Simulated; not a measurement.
# Hg6Yb2, r2SCAN +U: a self-consistent calculation at fixed positions

Program: an electronic-structure code (development build), plane waves with its own PAW datasets. The cell is a known structure type with other elements put in, at an estimated volume. It was generated, and needn't be a real material.

## Input

Lengths are in Å, energies in eV and positions fractional. Keys for the starting density, mixing and convergence are left out.

```yaml
crystal:
  lattice:
    - [6.44428, 0.0, 0.0]
    - [-3.22214, 5.580914, 0.0]
    - [0.0, 0.0, 4.818286]
  atoms:
    - { symbol: Hg, position: [0.833, 0.666, 0.25] }
    - { symbol: Hg, position: [0.167, 0.833, 0.75] }
    - { symbol: Hg, position: [0.334, 0.167, 0.25] }
    - { symbol: Hg, position: [0.167, 0.334, 0.75] }
    - { symbol: Hg, position: [0.833, 0.167, 0.25] }
    - { symbol: Hg, position: [0.666, 0.833, 0.75] }
    - { symbol: Yb, position: [0.3333, 0.6667, 0.25] }
    - { symbol: Yb, position: [0.6666, 0.3333, 0.75] }
kpoints:
  mp_grid: { grid: [3, 3, 4], shift: [0.0, 0.0, 0.0] }
magnetization:
  spin_polarized: true
  magnetic_field: -14.12
scf:
  occupations: { method: fermi_dirac }
hamiltonian:
  pseudopotentials: { kind: paw }
  xc: r2scan
  hubbard: { projectors: atomic, sites: [{ species: Yb, l: f, u_eff: 4.03 }] }
basis:
  ecutwfc: 500
```

## Result

- Free energy: -110581.2514 eV per cell, -13822.6564 eV per atom (its zero depends on the PAW datasets)
- Energy extrapolated to zero smearing: -110581.1817 eV per cell
- Valence electrons: 168
- k-points at the start of the run: 12
- Spin: collinear, with every site's spin moment under 0.01 μB

Electrons near each atom are the smooth valence density's integral over a sphere (radii in Å: Hg 1.40, Yb 1.40). The spheres may overlap, only waves up to 11 Å⁻¹ are summed, and the values aren't ionic charges.

| Atom | Electrons |
|---|---|
| Hg 1 | 18.70 |
| Hg 2 | 18.70 |
| Hg 3 | 18.70 |
| Hg 4 | 18.70 |
| Hg 5 | 18.70 |
| Hg 6 | 18.70 |
| Yb 7 | 22.16 |
| Yb 8 | 22.16 |

Long-wave Fourier components of the smooth valence density, as its integral over the cell times exp(-iG·r), in electrons:

| h k l | d, Å | Re | Im |
|---|---|---|---|
| 0 1 0 | 5.581 | -4.10 | 0.00 |
| 1 0 0 | 5.581 | -4.11 | -0.01 |
| 1 -1 0 | 5.581 | -4.11 | -0.01 |
| 0 1 1 | 3.647 | 6.53 | 0.00 |
| 0 1 -1 | 3.647 | -6.53 | 0.00 |
| 1 0 1 | 3.647 | -6.53 | -0.01 |
| 1 0 -1 | 3.647 | 6.53 | 0.01 |
| 1 -1 1 | 3.647 | 6.53 | 0.01 |
| 1 -1 -1 | 3.647 | -6.53 | -0.01 |
| 1 1 0 | 3.222 | 7.80 | 0.01 |
| 1 -2 0 | 3.222 | 7.80 | 0.01 |
| 2 -1 0 | 3.222 | 7.80 | 0.02 |
| 0 2 0 | 2.791 | -51.0 | 0.00 |
| 2 0 0 | 2.791 | -51.0 | -0.01 |

This state isn't known to be the ground state.
